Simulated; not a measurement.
# Ba4As2, a composed functional: a self-consistent calculation at fixed positions

Program: an electronic-structure code (development build), plane waves with its own PAW datasets. The cell is strained, with displaced atoms. It was generated, and needn't be a real material.

## Input

Lengths are in Å, energies in eV and positions fractional. Keys for the starting density, mixing and convergence are left out.

```yaml
crystal:
  lattice:
    - [0.03258, 5.077882, -0.049152]
    - [5.107605, 0.03258, 0.050045]
    - [2.485416, 2.638397, -8.655497]
  atoms:
    - { symbol: Ba, position: [0.492803, 0.988837, 0.002499] }
    - { symbol: Ba, position: [0.990941, 0.501324, 0.995722] }
    - { symbol: Ba, position: [0.320936, 0.324387, 0.34943] }
    - { symbol: Ba, position: [0.662552, 0.662287, 0.651202] }
    - { symbol: As, position: [0.125092, 0.135215, 0.743353] }
    - { symbol: As, position: [0.896726, 0.87558, 0.24694] }
kpoints:
  mp_grid: { grid: [4, 4, 2], shift: [0.0, 0.5, 0.0] }
magnetization:
  spin_polarized: false
scf:
  occupations: { method: fermi_dirac, width: 0.0332 }
  lower_state_search: "off"
hamiltonian:
  pseudopotentials: { kind: paw }
  xc:
    exchange: { pbe: { weight: 1.0, kappa: 0.927, mu: 0.1095 } }
    correlation: lda
basis:
  ecutwfc: 420
```

## Result

- Free energy: -33285.8920 eV per cell, -5547.6487 eV per atom (its zero depends on the PAW datasets)
- Energy extrapolated to zero smearing: -33285.8829 eV per cell
- Valence electrons: 70
- k-points at the start of the run: 16
- Spin: not polarised

Electrons near each atom are the smooth valence density's integral over a sphere (radii in Å: Ba 1.40, As 1.40). The spheres may overlap, only waves up to 11 Å⁻¹ are summed, and the values aren't ionic charges.

| Atom | Electrons |
|---|---|
| Ba 1 | 7.47 |
| Ba 2 | 7.47 |
| Ba 3 | 7.35 |
| Ba 4 | 7.35 |
| As 5 | 14.03 |
| As 6 | 14.04 |

Long-wave Fourier components of the smooth valence density, as its integral over the cell times exp(-iG·r), in electrons:

| h k l | d, Å | Re | Im |
|---|---|---|---|
| 0 0 1 | 8.653 | 6.95 | 0.11 |
| 0 1 0 | 4.924 | 11.5 | -0.36 |
| 1 0 1 | 4.897 | 11.2 | -0.58 |
| 0 1 1 | 4.872 | 13.2 | -0.06 |
| 1 0 0 | 4.846 | 13.3 | -1.59 |
| 0 0 2 | 4.327 | -16.9 | -1.37 |
| 0 1 -1 | 3.862 | -7.62 | 2.17 |
| 1 0 2 | 3.849 | -8.50 | 1.07 |
| 0 1 2 | 3.787 | -6.97 | -0.12 |
| 1 0 -1 | 3.775 | -6.00 | 1.91 |
| 1 1 1 | 3.624 | 22.8 | -1.59 |
| 1 -1 0 | 3.577 | 22.6 | -0.87 |
| 1 1 0 | 3.343 | -11.7 | -1.15 |
| 1 1 2 | 3.343 | -14.6 | -1.15 |

This state isn't known to be the ground state.
